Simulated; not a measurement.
# O6La2Mo, r2SCAN: a self-consistent calculation at fixed positions

Program: an electronic-structure code (development build), plane waves with its own PAW datasets. The cell is a slab in vacuum. It was generated, and needn't be a real material.

## Input

Lengths are in Å, energies in eV and positions fractional. Keys for the starting density, mixing and convergence are left out.

```yaml
crystal:
  lattice:
    - [4.117259, 0.0, 0.0]
    - [-2.029755, 10.086052, 0.0]
    - [0.0, 0.0, 11.089094]
  atoms:
    - { symbol: O, position: [0.119209, 0.742729, 0.167405] }
    - { symbol: O, position: [0.689933, 0.889606, 0.27529] }
    - { symbol: O, position: [0.673144, 0.861977, 0.019109] }
    - { symbol: O, position: [0.25608, 0.014997, 0.125596] }
    - { symbol: O, position: [0.222471, 0.43958, 0.073688] }
    - { symbol: O, position: [0.648426, 0.314324, 0.219655] }
    - { symbol: La, position: [0.769168, 0.535142, 0.141646] }
    - { symbol: La, position: [0.105679, 0.217021, 0.154594] }
    - { symbol: Mo, position: [0.438492, 0.874166, 0.146737] }
kpoints:
  mp_grid: { grid: [5, 2, 1], shift: [0.0, 0.5, 0.0] }
magnetization:
  spin_polarized: false
scf:
  occupations: { method: fermi_dirac }
  lower_state_search: "off"
hamiltonian:
  pseudopotentials: { kind: paw }
  xc: r2scan
basis:
  ecutwfc: 500
```

## Result

- Free energy: -20916.2521 eV per cell, -2324.0280 eV per atom (its zero depends on the PAW datasets)
- Energy extrapolated to zero smearing: -20916.2521 eV per cell
- Valence electrons: 72
- k-points at the start of the run: 5
- Spin: not polarised

Electrons near each atom are the smooth valence density's integral over a sphere (radii in Å: O 0.95, La 1.40, Mo 1.40). The spheres may overlap, only waves up to 11 Å⁻¹ are summed, and the values aren't ionic charges.

| Atom | Electrons |
|---|---|
| O 1 | 5.88 |
| O 2 | 5.71 |
| O 3 | 5.73 |
| O 4 | 5.82 |
| O 5 | 5.65 |
| O 6 | 5.66 |
| La 7 | 8.18 |
| La 8 | 8.19 |
| Mo 9 | 14.78 |

Long-wave Fourier components of the smooth valence density, as its integral over the cell times exp(-iG·r), in electrons:

| h k l | d, Å | Re | Im |
|---|---|---|---|
| 0 0 1 | 11.089 | 38.3 | -50.8 |
| 0 1 0 | 10.086 | 8.00 | 8.00 |
| 0 1 1 | 7.461 | 6.18 | -0.78 |
| 0 1 -1 | 7.461 | -1.42 | 10.7 |
| 0 0 2 | 5.545 | -12.1 | -42.2 |
| 0 2 0 | 5.043 | 0.07 | 22.6 |
| 0 1 2 | 4.859 | 0.01 | 0.35 |
| 0 1 -2 | 4.859 | -5.36 | 3.15 |
| 0 2 1 | 4.591 | 17.6 | 13.2 |
| 0 2 -1 | 4.591 | -11.0 | 8.15 |
| 1 0 0 | 4.036 | -6.49 | -1.71 |
| 1 -1 0 | 4.032 | -5.15 | 3.18 |
| 1 0 1 | 3.793 | -3.16 | -1.82 |
| 1 0 -1 | 3.793 | -1.45 | -10.4 |

This state isn't known to be the ground state.
